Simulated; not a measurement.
# La2CuGa4, a composed functional: a self-consistent calculation at fixed positions

Program: an electronic-structure code (development build), plane waves with its own PAW datasets. The cell is a known structure type with other elements put in, at an estimated volume. It was generated, and needn't be a real material.

## Input

Lengths are in Å, energies in eV and positions fractional. Keys for the starting density, mixing and convergence are left out.

```yaml
crystal:
  lattice:
    - [0.0, 4.591562, 0.0]
    - [4.591562, 0.0, 0.0]
    - [2.295781, 2.295781, -7.144946]
  atoms:
    - { symbol: La, position: [0.351, 0.351, 0.298] }
    - { symbol: La, position: [0.649, 0.649, 0.702] }
    - { symbol: Cu, position: [0.0, 0.0, 0.0] }
    - { symbol: Ga, position: [0.5, 0.0, 0.0] }
    - { symbol: Ga, position: [0.0, 0.5, 0.0] }
    - { symbol: Ga, position: [0.75, 0.25, 0.5] }
    - { symbol: Ga, position: [0.25, 0.75, 0.5] }
kpoints:
  mp_grid: { grid: [3, 3, 2], shift: [0, 0, 0] }
magnetization:
  spin_polarized: false
scf:
  occupations: { method: fermi_dirac }
hamiltonian:
  pseudopotentials: { kind: paw }
  xc:
    exchange: hjs_pbesol
    correlation: pbesol
    exx: { coeff: 0.286, omega: 0.209 }
basis:
  ecutwfc: 420
```

## Result

The hybrid ran on the mesh above. Its free energy and density were then corrected to a 4×4×3 mesh, by adding the change that a PBEsol run showed between the two meshes.

- Free energy: -34012.8666 eV per cell, -4858.9809 eV per atom (its zero depends on the PAW datasets)
- Valence electrons: 93
- k-points at the start of the run: 8
- Spin: not polarised

Electrons near each atom are the smooth valence density's integral over a sphere (radii in Å: La 1.40, Cu 1.40, Ga 1.40). The spheres may overlap, only waves up to 11 Å⁻¹ are summed, and the values aren't ionic charges.

| Atom | Electrons |
|---|---|
| La 1 | 8.48 |
| La 2 | 8.48 |
| Cu 3 | 18.77 |
| Ga 4 | 12.10 |
| Ga 5 | 12.10 |
| Ga 6 | 12.24 |
| Ga 7 | 12.24 |

Long-wave Fourier components of the smooth valence density, as its integral over the cell times exp(-iG·r), in electrons:

| h k l | d, Å | Re | Im |
|---|---|---|---|
| 0 0 1 | 7.145 | 12.6 | 0.00 |
| 0 1 0 | 4.371 | 8.95 | 0.00 |
| 0 1 1 | 4.371 | 8.94 | 0.00 |
| 1 0 0 | 4.371 | 8.95 | 0.00 |
| 1 0 1 | 4.371 | 8.94 | 0.00 |
| 0 0 2 | 3.572 | 46.8 | 0.00 |
| 0 1 2 | 3.306 | 23.9 | 0.00 |
| 0 1 -1 | 3.306 | 23.9 | 0.00 |
| 1 0 2 | 3.306 | 23.9 | 0.00 |
| 1 0 -1 | 3.306 | 23.9 | 0.00 |
| 1 1 1 | 3.247 | -13.7 | 0.00 |
| 1 -1 0 | 3.247 | -13.7 | 0.00 |
| 1 1 0 | 2.956 | 12.2 | 0.00 |
| 1 1 2 | 2.956 | 12.2 | 0.00 |

This state isn't known to be the ground state.
